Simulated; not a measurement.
# Os2O2Ni, PBE: a self-consistent calculation at fixed positions

Program: an electronic-structure code (development build), plane waves with its own PAW datasets. The cell is disordered. It was generated, and needn't be a real material.

## Input

Lengths are in Å, energies in eV and positions fractional. Keys for the starting density, mixing and convergence are left out.

```yaml
crystal:
  lattice:
    - [3.424623, 0.097009, 0.081375]
    - [0.292687, 3.342075, 0.225498]
    - [-0.469727, 0.097846, 4.427661]
  atoms:
    - { symbol: Os, position: [0.190595, 0.690169, 0.123508] }
    - { symbol: Os, position: [0.673998, 0.102431, 0.353478] }
    - { symbol: O, position: [0.975387, 0.53362, 0.519226] }
    - { symbol: O, position: [0.762498, 0.719765, 0.775712] }
    - { symbol: Ni, position: [0.442039, 0.20694, 0.82403] }
kpoints:
  mp_grid: { grid: [5, 5, 4], shift: [0.5, 0.0, 0.0] }
magnetization:
  spin_polarized: false
scf:
  occupations: { method: fermi_dirac }
  lower_state_search: "off"
hamiltonian:
  pseudopotentials: { kind: paw }
  xc: pbe
basis:
  ecutwfc: 420
```

## Result

- Free energy: -29733.0375 eV per cell, -5946.6075 eV per atom (its zero depends on the PAW datasets)
- Energy extrapolated to zero smearing: -29732.9822 eV per cell
- Valence electrons: 62
- k-points at the start of the run: 51
- Spin: not polarised

Electrons near each atom are the smooth valence density's integral over a sphere (radii in Å: Os 1.40, O 0.95, Ni 1.38). The spheres may overlap, only waves up to 11 Å⁻¹ are summed, and the values aren't ionic charges.

| Atom | Electrons |
|---|---|
| Os 1 | 15.46 |
| Os 2 | 15.50 |
| O 3 | 5.85 |
| O 4 | 5.79 |
| Ni 5 | 18.59 |

Long-wave Fourier components of the smooth valence density, as its integral over the cell times exp(-iG·r), in electrons:

| h k l | d, Å | Re | Im |
|---|---|---|---|
| 0 0 1 | 4.421 | 4.14 | 1.41 |
| 1 0 0 | 3.389 | -9.61 | -0.32 |
| 0 1 0 | 3.326 | 2.84 | -5.06 |
| 1 0 -1 | 2.817 | -5.52 | -3.00 |
| 0 1 1 | 2.780 | 7.85 | 1.32 |
| 1 0 1 | 2.579 | -4.32 | -19.8 |
| 0 1 -1 | 2.550 | -8.71 | 3.16 |
| 1 1 0 | 2.536 | -8.22 | 22.1 |
| 1 -1 0 | 2.239 | -10.6 | -10.8 |
| 0 0 2 | 2.211 | -8.28 | 9.14 |
| 1 1 1 | 2.200 | 2.09 | -10.4 |
| 1 1 -1 | 2.200 | 2.42 | 16.7 |
| 1 -1 -1 | 2.103 | -9.56 | -16.8 |
| 1 0 -2 | 1.934 | 15.3 | 10.7 |

This state isn't known to be the ground state.
